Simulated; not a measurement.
# NdO3V, r2SCAN: a self-consistent calculation at fixed positions

Program: an electronic-structure code (development build), plane waves with its own PAW datasets. The cell is disordered. It was generated, and needn't be a real material.

## Input

Lengths are in Å, energies in eV and positions fractional. Keys for the starting density, mixing and convergence are left out.

```yaml
crystal:
  lattice:
    - [3.974576, 0.46615, 0.275093]
    - [-0.439221, 4.045196, -0.248623]
    - [-0.061014, -0.106574, 3.74771]
  atoms:
    - { symbol: Nd, position: [0.408131, 0.136655, 0.521498] }
    - { symbol: O, position: [0.922593, 0.537429, 0.558927] }
    - { symbol: O, position: [0.899463, 0.89925, 0.723188] }
    - { symbol: O, position: [0.279442, 0.795929, 0.99751] }
    - { symbol: V, position: [0.905813, 0.347883, 0.043459] }
kpoints:
  mp_grid: { grid: [5, 5, 5], shift: [0.0, 0.0, 0.0] }
magnetization:
  spin_polarized: false
scf:
  occupations: { method: fermi_dirac }
  lower_state_search: standard
hamiltonian:
  pseudopotentials: { kind: paw }
  xc: r2scan
basis:
  ecutwfc: 500
```

## Result

- Free energy: -11962.2626 eV per cell, -2392.4525 eV per atom (its zero depends on the PAW datasets)
- Energy extrapolated to zero smearing: -11962.1182 eV per cell
- Valence electrons: 45
- k-points at the start of the run: 63
- Spin: not polarised

Electrons near each atom are the smooth valence density's integral over a sphere (radii in Å: Nd 1.40, O 0.95, V 1.40). The spheres may overlap, only waves up to 11 Å⁻¹ are summed, and the values aren't ionic charges.

| Atom | Electrons |
|---|---|
| Nd 1 | 11.74 |
| O 2 | 5.74 |
| O 3 | 5.72 |
| O 4 | 5.59 |
| V 5 | 12.35 |

Long-wave Fourier components of the smooth valence density, as the integral over the cell of the density times exp(-iG·r), in electrons:

| h k l | d, Å | Re | Im |
|---|---|---|---|
| 0 1 0 | 4.061 | 0.75 | -5.83 |
| 1 0 0 | 4.006 | 8.31 | 0.91 |
| 0 0 1 | 3.731 | 0.58 | 5.28 |
| 0 1 -1 | 2.876 | 0.03 | -2.57 |
| 1 1 0 | 2.865 | -5.01 | -5.31 |
| 1 -1 0 | 2.840 | -11.6 | -6.33 |
| 1 0 1 | 2.800 | 4.85 | 3.16 |
| 1 0 -1 | 2.665 | 7.39 | -1.33 |
| 0 1 1 | 2.635 | -7.19 | 4.42 |
| 1 -1 1 | 2.373 | -5.34 | 12.9 |
| 1 1 -1 | 2.301 | 15.0 | -8.32 |
| 1 1 1 | 2.244 | 4.94 | -9.36 |
| 1 -1 -1 | 2.161 | -8.38 | 3.67 |
| 0 2 0 | 2.030 | -1.34 | 5.83 |

This state isn't known to be the ground state. Spin polarisation was switched off, and a magnetic state may lie much lower.
